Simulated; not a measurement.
# SbBr6Rb2, r2SCAN0: a self-consistent calculation at fixed positions

Program: an electronic-structure code (development build), plane waves with its own PAW datasets. The cell is a known structure type with other elements put in, at an estimated volume. It was generated, and needn't be a real material.

## Input

Lengths are in Å, energies in eV and positions fractional. Keys for the starting density, mixing and convergence are left out.

```yaml
crystal:
  lattice:
    - [0.0, 5.189844, 5.189844]
    - [5.189844, 0.0, 5.189844]
    - [5.189844, 5.189844, 0.0]
  atoms:
    - { symbol: Sb, position: [0.0, 0.0, 0.0] }
    - { symbol: Br, position: [0.7603, 0.2397, 0.2397] }
    - { symbol: Br, position: [0.2397, 0.7603, 0.2397] }
    - { symbol: Br, position: [0.2397, 0.7603, 0.7603] }
    - { symbol: Br, position: [0.7603, 0.2397, 0.7603] }
    - { symbol: Br, position: [0.2397, 0.2397, 0.7603] }
    - { symbol: Br, position: [0.7603, 0.7603, 0.2397] }
    - { symbol: Rb, position: [0.25, 0.25, 0.25] }
    - { symbol: Rb, position: [0.75, 0.75, 0.75] }
kpoints:
  mp_grid: { grid: [2, 2, 2], shift: [0, 0, 0] }
magnetization:
  spin_polarized: false
scf:
  occupations: { method: cold, width: 0.0618 }
hamiltonian:
  pseudopotentials: { kind: paw }
  xc: r2scan0
basis:
  ecutwfc: 500
```

## Result

The hybrid ran on the mesh above. Its free energy and density were then corrected to a 3×3×3 mesh, by adding the change that an r2SCAN run showed between the two meshes.

- Free energy: -29818.3841 eV per cell, -3313.1538 eV per atom (its zero depends on the PAW datasets)
- Valence electrons: 75
- k-points at the start of the run: 3
- Spin: not polarised

Electrons near each atom are the smooth valence density's integral over a sphere (radii in Å: Sb 1.40, Br 1.40, Rb 1.40). The spheres may overlap, only waves up to 11 Å⁻¹ are summed, and the values aren't ionic charges.

| Atom | Electrons |
|---|---|
| Sb 1 | 13.33 |
| Br 2 | 6.19 |
| Br 3 | 6.19 |
| Br 4 | 6.19 |
| Br 5 | 6.19 |
| Br 6 | 6.19 |
| Br 7 | 6.19 |
| Rb 8 | 7.44 |
| Rb 9 | 7.44 |

Long-wave Fourier components of the smooth valence density, as its integral over the cell times exp(-iG·r), in electrons:

| h k l | d, Å | Re | Im |
|---|---|---|---|
| 0 0 1 | 5.993 | 14.8 | 0.00 |
| 0 1 0 | 5.993 | 14.8 | 0.00 |
| 1 0 0 | 5.993 | 14.8 | 0.00 |
| 1 1 1 | 5.993 | 14.8 | 0.00 |
| 0 1 1 | 5.190 | 9.40 | 0.00 |
| 1 0 1 | 5.190 | 9.40 | 0.00 |
| 1 1 0 | 5.190 | 9.40 | 0.00 |
| 0 1 -1 | 3.670 | 12.6 | 0.00 |
| 1 0 -1 | 3.670 | 12.6 | 0.00 |
| 1 1 2 | 3.670 | 12.6 | 0.00 |
| 1 -1 0 | 3.670 | 12.6 | 0.00 |
| 1 2 1 | 3.670 | 12.6 | 0.00 |
| 2 1 1 | 3.670 | 12.6 | 0.00 |
| 0 1 2 | 3.130 | 8.64 | 0.00 |

This state isn't known to be the ground state.
